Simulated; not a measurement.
# Ag3Ca3As3, r2SCAN: a self-consistent calculation at fixed positions

Program: an electronic-structure code (development build), plane waves with its own PAW datasets. The cell matches entry 7209305 of the Crystallography Open Database, at 0.976 times its volume per atom.

## Input

Lengths are in Å, energies in eV and positions fractional. Keys for the starting density, mixing and convergence are left out.

```yaml
crystal:
  lattice:
    - [7.14470764, 0.0, 0.0]
    - [-3.57235382, 6.18750129, 0.0]
    - [0.0, 0.0, 4.23485586]
  atoms:
    - { symbol: Ag, position: [0.2492, 0.0, 0.0] }
    - { symbol: Ag, position: [0.7508, 0.7508, 0.0] }
    - { symbol: Ag, position: [0.0, 0.2492, 0.0] }
    - { symbol: Ca, position: [0.5854, 0.0, 0.5] }
    - { symbol: Ca, position: [0.4146, 0.4146, 0.5] }
    - { symbol: Ca, position: [0.0, 0.5854, 0.5] }
    - { symbol: As, position: [0.3333, 0.6667, 0.0] }
    - { symbol: As, position: [0.6667, 0.3333, 0.0] }
    - { symbol: As, position: [0.0, 0.0, 0.5] }
kpoints:
  mp_grid: { grid: [3, 3, 4], shift: [0.0, 0.0, 0.5] }
magnetization:
  spin_polarized: false
scf:
  occupations: { method: fermi_dirac }
  lower_state_search: "off"
hamiltonian:
  pseudopotentials: { kind: paw }
  xc: r2scan
basis:
  ecutwfc: 500
```

## Result

- Free energy: -42878.7300 eV per cell, -4764.3033 eV per atom (its zero depends on the PAW datasets)
- Energy extrapolated to zero smearing: -42878.7298 eV per cell
- Valence electrons: 132
- k-points at the start of the run: 8
- Spin: not polarised

Electrons near each atom are the smooth valence density's integral over a sphere (radii in Å: Ag 1.40, Ca 1.40, As 1.40). The spheres may overlap, only waves up to 11 Å⁻¹ are summed, and the values aren't ionic charges.

| Atom | Electrons |
|---|---|
| Ag 1 | 18.12 |
| Ag 2 | 18.12 |
| Ag 3 | 18.12 |
| Ca 4 | 8.47 |
| Ca 5 | 8.47 |
| Ca 6 | 8.47 |
| As 7 | 14.23 |
| As 8 | 14.23 |
| As 9 | 14.18 |

Long-wave Fourier components of the smooth valence density, as its integral over the cell times exp(-iG·r), in electrons:

| h k l | d, Å | Re | Im |
|---|---|---|---|
| 1 0 0 | 6.188 | 11.2 | 0.00 |
| 0 1 0 | 6.188 | 11.2 | 0.00 |
| 1 -1 0 | 6.188 | 11.2 | 0.00 |
| 0 0 1 | 4.235 | 36.8 | 0.00 |
| 1 1 0 | 3.572 | 11.9 | -15.9 |
| 1 -2 0 | 3.572 | 11.9 | -15.9 |
| 2 -1 0 | 3.572 | 11.9 | 15.9 |
| 0 1 1 | 3.495 | -3.62 | 0.00 |
| 0 1 -1 | 3.495 | -3.62 | 0.00 |
| 1 0 1 | 3.495 | -3.62 | 0.00 |
| 1 0 -1 | 3.495 | -3.62 | 0.00 |
| 1 -1 1 | 3.495 | -3.63 | 0.00 |
| 1 -1 -1 | 3.495 | -3.63 | 0.00 |
| 2 0 0 | 3.094 | -1.84 | 0.00 |

This state isn't known to be the ground state.
